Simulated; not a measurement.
# W2Rh6, RPBE: a self-consistent calculation at fixed positions

Program: an electronic-structure code (development build), plane waves with its own PAW datasets. The cell is a slab in vacuum. It was generated, and needn't be a real material.

## Input

Lengths are in Å, energies in eV and positions fractional. Keys for the starting density, mixing and convergence are left out.

```yaml
crystal:
  lattice:
    - [5.427006, 0.0, 0.0]
    - [-2.753873, 4.637919, 0.0]
    - [0.0, 0.0, 11.813788]
  atoms:
    - { symbol: W, position: [0.313591, 0.703014, 0.296319] }
    - { symbol: W, position: [0.67397, 0.342654, 0.068462] }
    - { symbol: Rh, position: [0.821206, 0.672467, 0.282059] }
    - { symbol: Rh, position: [0.183611, 0.856509, 0.096465] }
    - { symbol: Rh, position: [0.27383, 0.120036, 0.268253] }
    - { symbol: Rh, position: [0.142094, 0.332691, 0.096899] }
    - { symbol: Rh, position: [0.751669, 0.144419, 0.287878] }
    - { symbol: Rh, position: [0.600476, 0.805657, 0.095811] }
kpoints:
  mp_grid: { grid: [4, 4, 1], shift: [0.5, 0.5, 0.0] }
magnetization:
  spin_polarized: false
scf:
  occupations: { method: gaussian, width: 0.1134 }
  lower_state_search: "off"
hamiltonian:
  pseudopotentials: { kind: paw }
  xc: rpbe
basis:
  ecutwfc: 420
```

## Result

- Free energy: -59249.8858 eV per cell, -7406.2357 eV per atom (its zero depends on the PAW datasets)
- Energy extrapolated to zero smearing: -59249.8458 eV per cell
- Valence electrons: 130
- k-points at the start of the run: 8
- Spin: not polarised

Electrons near each atom are the smooth valence density's integral over a sphere (radii in Å: W 1.40, Rh 1.40). The spheres may overlap, only waves up to 11 Å⁻¹ are summed, and the values aren't ionic charges.

| Atom | Electrons |
|---|---|
| W 1 | 12.48 |
| W 2 | 12.16 |
| Rh 3 | 16.33 |
| Rh 4 | 16.52 |
| Rh 5 | 16.61 |
| Rh 6 | 16.33 |
| Rh 7 | 16.38 |
| Rh 8 | 16.39 |

Long-wave Fourier components of the smooth valence density, as the integral over the cell of the density times exp(-iG·r), in electrons:

| h k l | d, Å | Re | Im |
|---|---|---|---|
| 0 0 1 | 11.814 | 39.8 | -94.8 |
| 0 0 2 | 5.907 | -28.0 | -28.3 |
| 1 -1 0 | 4.702 | -5.31 | -2.35 |
| 1 0 0 | 4.666 | -1.60 | -2.96 |
| 0 1 0 | 4.638 | 9.97 | 4.99 |
| 1 -1 1 | 4.369 | -3.66 | 5.94 |
| 1 -1 -1 | 4.369 | 3.05 | 0.15 |
| 1 0 1 | 4.340 | -3.31 | -5.67 |
| 1 0 -1 | 4.340 | 0.20 | -5.77 |
| 0 1 1 | 4.317 | 3.53 | -9.56 |
| 0 1 -1 | 4.317 | -5.10 | 10.6 |
| 0 0 3 | 3.938 | 20.1 | -7.84 |
| 1 -1 2 | 3.679 | 4.14 | 4.57 |
| 1 -1 -2 | 3.679 | -6.56 | 9.19 |

This state isn't known to be the ground state.
